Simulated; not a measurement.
# MgK2H4, a composed functional: a self-consistent calculation at fixed positions

Program: an electronic-structure code (development build), plane waves with its own PAW datasets. The cell is strained, with displaced atoms. It was generated, and needn't be a real material.

## Input

Lengths are in Å, energies in eV and positions fractional. Keys for the starting density, mixing and convergence are left out.

```yaml
crystal:
  lattice:
    - [-0.038698, 4.00555, -0.00103]
    - [3.905165, -0.038698, -0.00878]
    - [1.948018, 1.985161, -6.881467]
  atoms:
    - { symbol: Mg, position: [0.995285, 0.00088, 0.97984] }
    - { symbol: K, position: [0.327557, 0.328251, 0.287979] }
    - { symbol: K, position: [0.687924, 0.721168, 0.700546] }
    - { symbol: H, position: [0.085389, 0.075102, 0.728608] }
    - { symbol: H, position: [0.845484, 0.888813, 0.265133] }
    - { symbol: H, position: [0.523505, 0.041664, 0.991491] }
    - { symbol: H, position: [0.958878, 0.547038, 0.999963] }
kpoints:
  mp_grid: { grid: [5, 5, 3], shift: [0.5, 0.5, 0.0] }
magnetization:
  spin_polarized: false
scf:
  occupations: { method: methfessel_paxton, width: 0.2716 }
  lower_state_search: "off"
hamiltonian:
  pseudopotentials: { kind: paw }
  xc: { exchange: rpbe, correlation: pbe }
basis:
  ecutwfc: 420
```

## Result

- Free energy: -5075.4206 eV per cell, -725.0601 eV per atom (its zero depends on the PAW datasets)
- Energy extrapolated to zero smearing: -5075.4206 eV per cell
- Valence electrons: 32
- k-points at the start of the run: 38
- Spin: not polarised

Electrons near each atom are the smooth valence density's integral over a sphere (radii in Å: Mg 1.40, K 1.40, H 0.66). The spheres may overlap, only waves up to 11 Å⁻¹ are summed, and the values aren't ionic charges.

| Atom | Electrons |
|---|---|
| Mg 1 | 9.22 |
| K 2 | 7.85 |
| K 3 | 7.90 |
| H 4 | 0.70 |
| H 5 | 0.65 |
| H 6 | 0.68 |
| H 7 | 0.70 |

Long-wave Fourier components of the smooth valence density, as its integral over the cell times exp(-iG·r), in electrons:

| h k l | d, Å | Re | Im |
|---|---|---|---|
| 0 0 1 | 6.877 | 6.72 | 1.03 |
| 1 0 1 | 3.846 | -0.39 | 1.94 |
| 1 0 0 | 3.845 | 4.00 | 1.18 |
| 0 1 1 | 3.760 | -1.21 | 2.32 |
| 0 1 0 | 3.752 | 5.43 | 0.79 |
| 0 0 2 | 3.438 | -2.47 | 1.23 |
| 1 0 2 | 3.017 | 13.8 | 2.09 |
| 1 0 -1 | 3.015 | 15.7 | -1.41 |
| 0 1 2 | 2.979 | 13.0 | 1.01 |
| 0 1 -1 | 2.966 | 15.7 | -2.94 |
| 1 -1 0 | 2.824 | 16.5 | 0.90 |
| 1 1 1 | 2.769 | 14.7 | 0.51 |
| 1 -1 -1 | 2.615 | 3.25 | -1.22 |
| 1 -1 1 | 2.609 | 2.00 | 0.11 |

This state isn't known to be the ground state.
